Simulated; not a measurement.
# HgS4Cd, PBE: a self-consistent calculation at fixed positions

Program: an electronic-structure code (development build), plane waves with its own PAW datasets. The cell is strained, with displaced atoms. It was generated, and needn't be a real material.

## Input

Lengths are in Å, energies in eV and positions fractional. Keys for the starting density, mixing and convergence are left out.

```yaml
crystal:
  lattice:
    - [-0.012445, -0.031222, 4.387697]
    - [5.841542, -5.866652, 2.218741]
    - [5.974134, 5.986799, -2.251735]
  atoms:
    - { symbol: Hg, position: [0.082546, 0.003836, 0.996602] }
    - { symbol: S, position: [0.461903, 0.020171, 0.246498] }
    - { symbol: S, position: [0.516667, 0.297432, 0.988957] }
    - { symbol: S, position: [0.186237, 0.94938, 0.667318] }
    - { symbol: S, position: [0.794766, 0.735728, 0.96928] }
    - { symbol: Cd, position: [0.806174, 0.496903, 0.486879] }
kpoints:
  mp_grid: { grid: [5, 2, 2], shift: [0.5, 0.5, 0.0] }
magnetization:
  spin_polarized: false
scf:
  occupations: { method: fermi_dirac }
  lower_state_search: "off"
hamiltonian:
  pseudopotentials: { kind: paw }
  xc: pbe
basis:
  ecutwfc: 420
```

## Result

- Free energy: -25667.0321 eV per cell, -4277.8387 eV per atom (its zero depends on the PAW datasets)
- Energy extrapolated to zero smearing: -25666.7315 eV per cell
- Valence electrons: 64
- k-points at the start of the run: 10
- Spin: not polarised

Electrons near each atom are the smooth valence density's integral over a sphere (radii in Å: Hg 1.40, S 1.32, Cd 1.40). The spheres may overlap, only waves up to 11 Å⁻¹ are summed, and the values aren't ionic charges.

| Atom | Electrons |
|---|---|
| Hg 1 | 18.41 |
| S 2 | 4.93 |
| S 3 | 4.77 |
| S 4 | 4.76 |
| S 5 | 4.77 |
| Cd 6 | 18.48 |

Long-wave Fourier components of the smooth valence density, as its integral over the cell times exp(-iG·r), in electrons:

| h k l | d, Å | Re | Im |
|---|---|---|---|
| 0 0 1 | 8.442 | 8.11 | -0.43 |
| 0 1 0 | 8.272 | 8.29 | 0.40 |
| 0 1 -1 | 5.910 | 33.5 | -1.61 |
| 0 1 1 | 5.907 | 28.3 | 0.09 |
| 0 0 2 | 4.221 | 32.7 | 1.69 |
| 0 2 0 | 4.136 | 30.9 | 2.66 |
| 1 1 -1 | 4.132 | 14.2 | 6.65 |
| 1 0 -1 | 4.120 | 1.41 | -21.4 |
| 1 1 0 | 4.106 | 4.32 | -21.9 |
| 1 0 0 | 4.094 | 13.8 | 6.92 |
| 0 1 -2 | 3.760 | -7.12 | 4.35 |
| 0 1 2 | 3.759 | -6.80 | -5.94 |
| 0 2 -1 | 3.715 | -5.54 | 1.76 |
| 0 2 1 | 3.713 | -10.5 | -3.73 |

This state isn't known to be the ground state.
